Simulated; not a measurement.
# Ni4Ta2, a composed functional: a self-consistent calculation at fixed positions

Program: an electronic-structure code (development build), plane waves with its own PAW datasets. The cell is a known structure type with other elements put in, at an estimated volume. It was generated, and needn't be a real material.

## Input

Lengths are in Å, energies in eV and positions fractional. Keys for the starting density, mixing and convergence are left out.

```yaml
crystal:
  lattice:
    - [0.0, 3.359701, 3.359701]
    - [3.359701, 0.0, 3.359701]
    - [3.359701, 3.359701, 0.0]
  atoms:
    - { symbol: Ni, position: [0.625, 0.625, 0.625] }
    - { symbol: Ni, position: [0.125, 0.625, 0.625] }
    - { symbol: Ni, position: [0.625, 0.625, 0.125] }
    - { symbol: Ni, position: [0.625, 0.125, 0.625] }
    - { symbol: Ta, position: [0.0, 0.0, 0.0] }
    - { symbol: Ta, position: [0.25, 0.25, 0.25] }
kpoints:
  mp_grid: { grid: [3, 3, 3], shift: [0, 0, 0] }
magnetization:
  spin_polarized: false
scf:
  occupations: { method: fermi_dirac }
hamiltonian:
  pseudopotentials: { kind: paw }
  xc:
    exchange: pbe
    correlation: pbe
    exx: { coeff: 0.445, omega: 0.266 }
basis:
  ecutwfc: 420
```

## Result

The hybrid ran on the mesh above. Its free energy and density were then corrected to a 5×5×5 mesh, by adding the change that a PBE run showed between the two meshes.

- Free energy: -43210.9664 eV per cell, -7201.8277 eV per atom (its zero depends on the PAW datasets)
- Valence electrons: 98
- k-points at the start of the run: 4
- Spin: not polarised

Electrons near each atom are the smooth valence density's integral over a sphere (radii in Å: Ni 1.38, Ta 1.40). The spheres may overlap, only waves up to 11 Å⁻¹ are summed, and the values aren't ionic charges.

| Atom | Electrons |
|---|---|
| Ni 1 | 18.15 |
| Ni 2 | 18.15 |
| Ni 3 | 18.15 |
| Ni 4 | 18.15 |
| Ta 5 | 11.06 |
| Ta 6 | 11.06 |

Long-wave Fourier components of the smooth valence density, as the integral over the cell of the density times exp(-iG·r), in electrons:

| h k l | d, Å | Re | Im |
|---|---|---|---|
| 0 1 0 | 3.879 | -13.1 | 13.1 |
| 1 0 0 | 3.879 | -13.1 | 13.1 |
| 0 0 1 | 3.879 | -13.1 | 13.1 |
| 1 1 1 | 3.879 | -13.1 | -13.1 |
| 0 1 -1 | 2.376 | 9.19 | 0.00 |
| 1 0 -1 | 2.376 | 9.19 | 0.00 |
| 1 -1 0 | 2.376 | 9.19 | 0.00 |
| 1 2 1 | 2.376 | 9.19 | 0.00 |
| 2 1 1 | 2.376 | 9.19 | 0.00 |
| 1 1 2 | 2.376 | 9.19 | 0.00 |
| 1 -1 1 | 2.026 | 18.5 | -18.5 |
| 1 -1 -1 | 2.026 | 18.5 | 18.5 |
| 0 1 2 | 2.026 | 18.5 | 18.5 |
| 0 2 1 | 2.026 | 18.5 | 18.5 |

This state isn't known to be the ground state. Spin polarisation was switched off, and a magnetic state may lie much lower.
